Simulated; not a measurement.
# TmPb3Br, r2SCAN: a self-consistent calculation at fixed positions

Program: an electronic-structure code (development build), plane waves with its own PAW datasets. The cell is a crystal's, with a point defect. It was generated, and needn't be a real material.

## Input

Lengths are in Å, energies in eV and positions fractional. Keys for the starting density, mixing and convergence are left out.

```yaml
crystal:
  lattice:
    - [5.218937, 0.022797, 0.003421]
    - [0.022797, 5.235748, -0.007417]
    - [0.003421, -0.007417, 5.232843]
  atoms:
    - { symbol: Tm, position: [0.022502, 0.027225, 0.016708] }
    - { symbol: Pb, position: [0.001196, 0.454663, 0.506144] }
    - { symbol: Pb, position: [0.503042, 0.039975, 0.579239] }
    - { symbol: Pb, position: [0.498751, 0.501455, 0.984867] }
    - { symbol: Br, position: [0.504996, 0.597521, 0.505251] }
kpoints:
  mp_grid: { grid: [4, 4, 4], shift: [0.5, 0.0, 0.0] }
magnetization:
  spin_polarized: false
scf:
  occupations: { method: fermi_dirac, width: 0.0167 }
  lower_state_search: standard
hamiltonian:
  pseudopotentials: { kind: paw }
  xc: r2scan
basis:
  ecutwfc: 500
```

## Result

- Free energy: -51474.7796 eV per cell, -10294.9559 eV per atom (its zero depends on the PAW datasets)
- Energy extrapolated to zero smearing: -51474.7691 eV per cell
- Valence electrons: 72
- k-points at the start of the run: 32
- Spin: not polarised

Electrons near each atom are the smooth valence density's integral over a sphere (radii in Å: Tm 1.40, Pb 1.40, Br 1.40). The spheres may overlap, only waves up to 11 Å⁻¹ are summed, and the values aren't ionic charges.

| Atom | Electrons |
|---|---|
| Tm 1 | 20.75 |
| Pb 2 | 12.07 |
| Pb 3 | 12.24 |
| Pb 4 | 12.12 |
| Br 5 | 6.65 |

Long-wave Fourier components of the smooth valence density, as its integral over the cell times exp(-iG·r), in electrons:

| h k l | d, Å | Re | Im |
|---|---|---|---|
| 0 1 0 | 5.236 | 4.25 | -6.28 |
| 0 0 1 | 5.233 | 4.78 | 4.90 |
| 1 0 0 | 5.219 | 3.31 | -2.58 |
| 1 1 0 | 3.712 | 11.2 | -7.81 |
| 0 1 -1 | 3.706 | 11.4 | -1.67 |
| 1 0 1 | 3.698 | 10.6 | -9.46 |
| 0 1 1 | 3.696 | 12.9 | 0.58 |
| 1 0 -1 | 3.693 | 11.2 | 3.98 |
| 1 -1 0 | 3.680 | 12.1 | 3.32 |
| 1 1 -1 | 3.029 | 35.2 | 1.67 |
| 1 1 1 | 3.026 | 32.5 | -7.41 |
| 1 -1 1 | 3.014 | 35.1 | -6.24 |
| 1 -1 -1 | 3.006 | 33.6 | 3.02 |
| 0 2 0 | 2.618 | 31.9 | -6.93 |

This state isn't known to be the ground state.
